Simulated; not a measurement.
# Be4O6F2B2, r2SCAN: a self-consistent calculation at fixed positions

Program: an electronic-structure code (development build), plane waves with its own PAW datasets. The cell is a crystal's, with a point defect. It was generated, and needn't be a real material. It carries a charge of +2 e.

## Input

Lengths are in Å, energies in eV and positions fractional. Keys for the starting density, mixing and convergence are left out.

```yaml
crystal:
  lattice:
    - [3.677818, 2.062271, -0.117196]
    - [3.83112, -2.327743, -0.071997]
    - [2.700425, -0.003567, -8.47779]
  atoms:
    - { symbol: Be, position: [0.060842, 0.935756, 0.252256] }
    - { symbol: O, position: [0.939864, 0.065777, 0.745306] }
    - { symbol: F, position: [0.501245, 0.000812, 0.000883] }
    - { symbol: F, position: [0.003731, 0.503354, 0.502492] }
    - { symbol: O, position: [0.436321, 0.931877, 0.184339] }
    - { symbol: Be, position: [0.062228, 0.563178, 0.316431] }
    - { symbol: Be, position: [0.553969, 0.064934, 0.818334] }
    - { symbol: Be, position: [0.942678, 0.426948, 0.683927] }
    - { symbol: B, position: [0.744474, 0.251539, 0.250536] }
    - { symbol: B, position: [0.253514, 0.750338, 0.750005] }
    - { symbol: O, position: [0.56022, 0.752852, 0.751082] }
    - { symbol: O, position: [0.253412, 0.442497, 0.746094] }
    - { symbol: O, position: [0.450463, 0.243641, 0.248215] }
    - { symbol: O, position: [0.746949, 0.562785, 0.251587] }
kpoints:
  mp_grid: { grid: [5, 5, 2], shift: [0.0, 0.5, 0.0] }
magnetization:
  spin_polarized: false
scf:
  occupations: { method: fermi_dirac }
  lower_state_search: "off"
hamiltonian:
  pseudopotentials: { kind: paw }
  xc: r2scan
total_charge: 2
basis:
  ecutwfc: 500
```

## Result

- Free energy: -5719.1529 eV per cell, -408.5109 eV per atom (its zero depends on the PAW datasets)
- Energy extrapolated to zero smearing: -5719.0754 eV per cell
- Valence electrons: 62
- k-points at the start of the run: 26
- Spin: not polarised

Electrons near each atom are the smooth valence density's integral over a sphere (radii in Å: Be 1.31, O 0.95, F 0.96, B 1.15). The spheres may overlap, only waves up to 11 Å⁻¹ are summed, and the values aren't ionic charges.

| Atom | Electrons |
|---|---|
| Be 1 | 3.63 |
| O 2 | 5.98 |
| F 3 | 6.70 |
| F 4 | 6.78 |
| O 5 | 5.56 |
| Be 6 | 4.16 |
| Be 7 | 4.88 |
| Be 8 | 5.15 |
| B 9 | 5.10 |
| B 10 | 5.48 |
| O 11 | 6.01 |
| O 12 | 5.93 |
| O 13 | 5.93 |
| O 14 | 5.79 |

Long-wave Fourier components of the smooth valence density, as the integral over the cell of the density times exp(-iG·r), in electrons:

| h k l | d, Å | Re | Im |
|---|---|---|---|
| 0 0 1 | 8.405 | 1.28 | 0.76 |
| 0 0 2 | 4.203 | -23.3 | -3.60 |
| 0 1 0 | 3.855 | -0.09 | -0.09 |
| 0 1 1 | 3.735 | 9.77 | 0.74 |
| 1 1 1 | 3.731 | -3.41 | 4.79 |
| 1 0 0 | 3.609 | -7.55 | 0.34 |
| 1 0 1 | 3.565 | -9.32 | 6.69 |
| 1 1 0 | 3.542 | -14.4 | -2.47 |
| 0 1 -1 | 3.311 | 17.8 | 0.40 |
| 1 1 2 | 3.292 | -12.7 | 4.14 |
| 1 0 -1 | 3.113 | -17.9 | -7.26 |
| 0 1 2 | 3.095 | 1.66 | -1.79 |
| 1 0 2 | 3.031 | 4.79 | 1.27 |
| 1 1 -1 | 2.937 | 1.15 | -7.07 |

This state isn't known to be the ground state.
